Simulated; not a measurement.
# Th2Os4, a composed functional: a self-consistent calculation at fixed positions

Program: an electronic-structure code (development build), plane waves with its own PAW datasets. The cell is a known structure type with other elements put in, at an estimated volume. It was generated, and needn't be a real material.

## Input

Lengths are in Å, energies in eV and positions fractional. Keys for the starting density, mixing and convergence are left out.

```yaml
crystal:
  lattice:
    - [0.0, 4.218241, 4.218241]
    - [4.218241, 0.0, 4.218241]
    - [4.218241, 4.218241, 0.0]
  atoms:
    - { symbol: Th, position: [0.0, 0.0, 0.0] }
    - { symbol: Th, position: [0.25, 0.25, 0.25] }
    - { symbol: Os, position: [0.625, 0.625, 0.625] }
    - { symbol: Os, position: [0.125, 0.625, 0.625] }
    - { symbol: Os, position: [0.625, 0.625, 0.125] }
    - { symbol: Os, position: [0.625, 0.125, 0.625] }
kpoints:
  mp_grid: { grid: [4, 4, 4], shift: [0.0, 0.0, 0.0] }
magnetization:
  spin_polarized: false
scf:
  occupations: { method: tetrahedron }
  lower_state_search: "off"
hamiltonian:
  pseudopotentials: { kind: paw }
  xc: { exchange: { b88: 0.46, slater: 0.54 }, correlation: pbe }
basis:
  ecutwfc: 420
```

## Result

- Free energy: -70847.9123 eV per cell, -11807.9854 eV per atom (its zero depends on the PAW datasets)
- Valence electrons: 88
- k-points at the start of the run: 8
- Spin: not polarised

Electrons near each atom are the smooth valence density's integral over a sphere (radii in Å: Th 1.40, Os 1.40). The spheres may overlap, only waves up to 11 Å⁻¹ are summed, and the values aren't ionic charges.

| Atom | Electrons |
|---|---|
| Th 1 | 8.40 |
| Th 2 | 8.40 |
| Os 3 | 14.39 |
| Os 4 | 14.39 |
| Os 5 | 14.39 |
| Os 6 | 14.39 |

Long-wave Fourier components of the smooth valence density, as its integral over the cell times exp(-iG·r), in electrons:

| h k l | d, Å | Re | Im |
|---|---|---|---|
| 0 0 1 | 4.871 | -10.6 | 10.6 |
| 0 1 0 | 4.871 | -10.6 | 10.6 |
| 1 0 0 | 4.871 | -10.6 | 10.6 |
| 1 1 1 | 4.871 | -10.6 | -10.6 |
| 1 2 1 | 2.983 | 7.24 | 0.00 |
| 2 1 1 | 2.983 | 7.24 | 0.00 |
| 0 1 -1 | 2.983 | 7.24 | 0.00 |
| 1 0 -1 | 2.983 | 7.24 | 0.00 |
| 1 1 2 | 2.983 | 7.24 | 0.00 |
| 1 -1 0 | 2.983 | 7.24 | 0.00 |
| 1 1 -1 | 2.544 | 13.0 | -13.0 |
| 1 2 0 | 2.544 | 13.0 | 13.0 |
| 1 2 2 | 2.544 | 13.0 | -13.0 |
| 2 1 0 | 2.544 | 13.0 | 13.0 |

This state isn't known to be the ground state.
